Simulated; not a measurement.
# Y2Se6Ag2Ba2, PBE: a self-consistent calculation at fixed positions

Program: an electronic-structure code (development build), plane waves with its own PAW datasets. The cell is disordered. It was generated, and needn't be a real material.

## Input

Lengths are in Å, energies in eV and positions fractional. Keys for the starting density, mixing and convergence are left out.

```yaml
crystal:
  lattice:
    - [7.617754, 0.872306, -0.272071]
    - [0.199435, 6.554939, -0.840888]
    - [1.367435, 3.893376, 6.651262]
  atoms:
    - { symbol: "Y", position: [0.327176, 0.774081, 0.423955] }
    - { symbol: "Y", position: [0.600034, 0.366016, 0.680704] }
    - { symbol: Se, position: [0.613967, 0.259071, 0.330373] }
    - { symbol: Se, position: [0.491513, 0.144431, 0.094813] }
    - { symbol: Se, position: [0.926082, 0.221389, 0.444014] }
    - { symbol: Se, position: [0.973976, 0.791861, 0.66] }
    - { symbol: Ag, position: [0.603185, 0.866734, 0.650828] }
    - { symbol: Ag, position: [0.251806, 0.402579, 0.261121] }
    - { symbol: Se, position: [0.789932, 0.942765, 0.890861] }
    - { symbol: Se, position: [0.318543, 0.835472, 0.017498] }
    - { symbol: Ba, position: [0.106771, 0.277655, 0.770729] }
    - { symbol: Ba, position: [0.887954, 0.758677, 0.293658] }
kpoints:
  mp_grid: { grid: [3, 3, 3], shift: [0.0, 0.5, 0.5] }
magnetization:
  spin_polarized: false
scf:
  occupations: { method: fermi_dirac }
  lower_state_search: "off"
hamiltonian:
  pseudopotentials: { kind: paw }
  xc: pbe
basis:
  ecutwfc: 420
```

## Result

- Free energy: -67598.4480 eV per cell, -5633.2040 eV per atom (its zero depends on the PAW datasets)
- Energy extrapolated to zero smearing: -67598.3134 eV per cell
- Valence electrons: 176
- k-points at the start of the run: 14
- Spin: not polarised

Electrons near each atom are the smooth valence density's integral over a sphere (radii in Å: Y 1.40, Se 1.40, Ag 1.40, Ba 1.40). The spheres may overlap, only waves up to 11 Å⁻¹ are summed, and the values aren't ionic charges.

| Atom | Electrons |
|---|---|
| Y 1 | 8.76 |
| Y 2 | 8.79 |
| Se 3 | 14.91 |
| Se 4 | 14.96 |
| Se 5 | 15.02 |
| Se 6 | 15.09 |
| Ag 7 | 17.99 |
| Ag 8 | 17.95 |
| Se 9 | 15.04 |
| Se 10 | 14.91 |
| Ba 11 | 7.38 |
| Ba 12 | 7.41 |

Long-wave Fourier components of the smooth valence density, as its integral over the cell times exp(-iG·r), in electrons:

| h k l | d, Å | Re | Im |
|---|---|---|---|
| 1 0 0 | 7.495 | -14.4 | 9.37 |
| 0 0 1 | 7.118 | -15.3 | -4.97 |
| 0 1 0 | 6.069 | 27.2 | -3.18 |
| 0 1 1 | 5.808 | -17.1 | 26.6 |
| 1 0 1 | 5.619 | -42.0 | -3.72 |
| 1 1 1 | 5.116 | -1.98 | 1.04 |
| 1 1 0 | 4.904 | -3.04 | 33.1 |
| 1 0 -1 | 4.800 | 10.2 | -28.3 |
| 1 -1 0 | 4.549 | -11.3 | 13.1 |
| 1 -1 -1 | 4.200 | 4.96 | -25.3 |
| 0 1 -1 | 3.949 | 47.3 | -13.8 |
| 2 0 0 | 3.748 | 3.90 | 3.84 |
| 0 1 2 | 3.737 | 43.8 | 6.12 |
| 1 1 2 | 3.668 | 24.2 | -10.5 |

This state isn't known to be the ground state.
